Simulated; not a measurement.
# In2Se4Hg, a composed functional: a self-consistent calculation at fixed positions

Program: an electronic-structure code (development build), plane waves with its own PAW datasets. The cell is a crystal's, with a point defect. It was generated, and needn't be a real material.

## Input

Lengths are in Å, energies in eV and positions fractional. Keys for the starting density, mixing and convergence are left out.

```yaml
crystal:
  lattice:
    - [0.009151, 5.852161, -0.022983]
    - [5.90091, 0.009151, 0.004115]
    - [2.950819, 2.954181, -6.011772]
  atoms:
    - { symbol: In, position: [0.356905, 0.36209, 0.740762] }
    - { symbol: Se, position: [0.543427, 0.083967, 0.279088] }
    - { symbol: Se, position: [0.88281, 0.818515, 0.729127] }
    - { symbol: Se, position: [0.13476, 0.632851, 0.287734] }
    - { symbol: Hg, position: [0.035879, 0.989704, 0.997952] }
    - { symbol: Se, position: [0.71428, 0.274379, 0.496142] }
    - { symbol: In, position: [0.49893, 0.494024, 0.988458] }
kpoints:
  mp_grid: { grid: [4, 4, 3], shift: [0.0, 0.0, 0.0] }
magnetization:
  spin_polarized: false
scf:
  occupations: { method: fermi_dirac }
  lower_state_search: "off"
hamiltonian:
  pseudopotentials: { kind: paw }
  xc:
    exchange: { pbe: { weight: 1.0, kappa: 1.232, mu: 0.1091 } }
    correlation: pbe
basis:
  ecutwfc: 420
```

## Result

- Free energy: -46281.3063 eV per cell, -6611.6152 eV per atom (its zero depends on the PAW datasets)
- Energy extrapolated to zero smearing: -46281.2362 eV per cell
- Valence electrons: 110
- k-points at the start of the run: 26
- Spin: not polarised

Electrons near each atom are the smooth valence density's integral over a sphere (radii in Å: In 1.40, Se 1.40, Hg 1.40). The spheres may overlap, only waves up to 11 Å⁻¹ are summed, and the values aren't ionic charges.

| Atom | Electrons |
|---|---|
| In 1 | 11.74 |
| Se 2 | 14.80 |
| Se 3 | 14.88 |
| Se 4 | 14.84 |
| Hg 5 | 18.68 |
| Se 6 | 14.91 |
| In 7 | 11.59 |

Long-wave Fourier components of the smooth valence density, as the integral over the cell of the density times exp(-iG·r), in electrons:

| h k l | d, Å | Re | Im |
|---|---|---|---|
| 0 0 1 | 6.002 | 5.79 | -2.07 |
| 0 1 0 | 5.299 | 5.93 | -5.09 |
| 0 1 1 | 5.293 | 6.35 | 7.69 |
| 1 0 1 | 5.277 | 1.25 | -8.86 |
| 1 0 0 | 5.244 | 2.47 | 4.07 |
| 1 1 1 | 4.162 | 13.8 | -7.48 |
| 1 -1 0 | 4.149 | 8.33 | -17.3 |
| 1 1 2 | 3.427 | 40.5 | -37.3 |
| 1 -1 1 | 3.423 | 36.8 | 43.9 |
| 1 1 0 | 3.413 | 21.5 | 38.3 |
| 1 -1 -1 | 3.402 | 33.6 | -41.2 |
| 1 0 2 | 3.315 | 6.63 | 8.61 |
| 0 1 -1 | 3.314 | 8.53 | 13.0 |
| 0 1 2 | 3.310 | 2.52 | -18.4 |

This state isn't known to be the ground state.
